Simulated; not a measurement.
# Ti2N2Br2, a composed functional: a self-consistent calculation at fixed positions

Program: an electronic-structure code (development build), plane waves with its own PAW datasets. The cell is a slab in vacuum. It was generated, and needn't be a real material.

## Input

Lengths are in Å, energies in eV and positions fractional. Keys for the starting density, mixing and convergence are left out.

```yaml
crystal:
  lattice:
    - [3.760253, 0.0, 0.0]
    - [0.444856, -8.451842, 0.0]
    - [0.0, 0.0, 18.88588456]
  atoms:
    - { symbol: Ti, position: [0.975347, 0.055771, 0.54469021] }
    - { symbol: Ti, position: [0.484169, 0.908102, 0.45007159] }
    - { symbol: "N", position: [0.025531, 0.942324, 0.45405316] }
    - { symbol: "N", position: [0.513742, 0.021538, 0.54992842] }
    - { symbol: Br, position: [0.984674, 0.317711, 0.45992029] }
    - { symbol: Br, position: [0.493124, 0.653548, 0.54430723] }
kpoints:
  mp_grid: { grid: [5, 2, 1], shift: [0.0, 0.0, 0.0] }
magnetization:
  spin_polarized: false
scf:
  occupations: { method: fermi_dirac }
  lower_state_search: "off"
hamiltonian:
  pseudopotentials: { kind: paw }
  xc: { exchange: b88, correlation: lda }
efield:
  axis: 3
  dipole_correction: true
basis:
  ecutwfc: 420
```

## Result

- Free energy: -11513.2865 eV per cell, -1918.8811 eV per atom (its zero depends on the PAW datasets)
- Energy extrapolated to zero smearing: -11513.2639 eV per cell
- Valence electrons: 48
- k-points at the start of the run: 6
- Spin: not polarised

Electrons near each atom are the smooth valence density's integral over a sphere (radii in Å: Ti 1.40, N 1.02, Br 1.40). The spheres may overlap, only waves up to 11 Å⁻¹ are summed, and the values aren't ionic charges.

| Atom | Electrons |
|---|---|
| Ti 1 | 11.54 |
| Ti 2 | 11.45 |
| N 3 | 5.06 |
| N 4 | 4.96 |
| Br 5 | 6.01 |
| Br 6 | 5.98 |

Long-wave Fourier components of the smooth valence density, as the integral over the cell of the density times exp(-iG·r), in electrons:

| h k l | d, Å | Re | Im |
|---|---|---|---|
| 0 0 1 | 18.886 | -45.3 | -0.05 |
| 0 0 2 | 9.443 | 37.8 | 0.09 |
| 0 1 0 | 8.452 | 22.3 | 2.66 |
| 0 1 1 | 7.715 | -20.6 | -2.56 |
| 0 1 -1 | 7.715 | -21.6 | -2.33 |
| 0 1 2 | 6.298 | 16.6 | 2.03 |
| 0 1 -2 | 6.298 | 18.8 | 1.69 |
| 0 0 3 | 6.295 | -27.2 | -0.10 |
| 0 1 3 | 5.049 | -10.9 | -1.13 |
| 0 1 -3 | 5.049 | -14.5 | -0.91 |
| 0 0 4 | 4.721 | 15.4 | 0.09 |
| 0 2 0 | 4.226 | 13.0 | 3.25 |
| 0 2 1 | 4.124 | -5.27 | -1.65 |
| 0 2 -1 | 4.124 | -19.4 | -4.45 |

This state isn't known to be the ground state.
